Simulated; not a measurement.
# CsHgBr3, PBE: a self-consistent calculation at fixed positions

Program: an electronic-structure code (development build), plane waves with its own PAW datasets. The cell is disordered. It was generated, and needn't be a real material.

## Input

Lengths are in Å, energies in eV and positions fractional. Keys for the starting density, mixing and convergence are left out.

```yaml
crystal:
  lattice:
    - [6.315485, 0.158702, -0.07631]
    - [-0.358733, 5.746811, -0.092068]
    - [-0.28966, -0.13178, 5.48222]
  atoms:
    - { symbol: Cs, position: [0.112126, 0.775241, 0.374171] }
    - { symbol: Hg, position: [0.198315, 0.307202, 0.857185] }
    - { symbol: Br, position: [0.637622, 0.119463, 0.538697] }
    - { symbol: Br, position: [0.579818, 0.972418, 0.029802] }
    - { symbol: Br, position: [0.749442, 0.541138, 0.837987] }
kpoints:
  mp_grid: { grid: [3, 3, 4], shift: [0.0, 0.0, 0.0] }
magnetization:
  spin_polarized: false
scf:
  occupations: { method: fermi_dirac }
  lower_state_search: "off"
hamiltonian:
  pseudopotentials: { kind: paw }
  xc: pbe
basis:
  ecutwfc: 420
```

## Result

- Free energy: -27836.2324 eV per cell, -5567.2465 eV per atom (its zero depends on the PAW datasets)
- Energy extrapolated to zero smearing: -27836.2005 eV per cell
- Valence electrons: 50
- k-points at the start of the run: 19
- Spin: not polarised

Electrons near each atom are the smooth valence density's integral over a sphere (radii in Å: Cs 1.40, Hg 1.40, Br 1.40). The spheres may overlap, only waves up to 11 Å⁻¹ are summed, and the values aren't ionic charges.

| Atom | Electrons |
|---|---|
| Cs 1 | 6.67 |
| Hg 2 | 18.50 |
| Br 3 | 5.91 |
| Br 4 | 5.91 |
| Br 5 | 5.95 |

Long-wave Fourier components of the smooth valence density, as its integral over the cell times exp(-iG·r), in electrons:

| h k l | d, Å | Re | Im |
|---|---|---|---|
| 1 0 0 | 6.300 | 1.94 | -8.18 |
| 0 1 0 | 5.750 | -1.06 | -11.4 |
| 0 0 1 | 5.476 | 9.29 | 14.0 |
| 1 -1 0 | 4.333 | 2.68 | 4.49 |
| 1 0 -1 | 4.277 | -5.65 | -7.11 |
| 1 1 0 | 4.166 | -16.9 | 5.17 |
| 0 1 -1 | 4.045 | -19.4 | 0.27 |
| 1 0 1 | 4.002 | 4.69 | -4.42 |
| 0 1 1 | 3.890 | 9.11 | -16.0 |
| 1 1 -1 | 3.438 | -18.2 | 7.52 |
| 1 -1 -1 | 3.425 | 15.1 | -2.60 |
| 1 -1 1 | 3.371 | 3.16 | 17.8 |
| 1 1 1 | 3.205 | -10.3 | -17.3 |
| 2 0 0 | 3.150 | -11.7 | -16.6 |

This state isn't known to be the ground state.
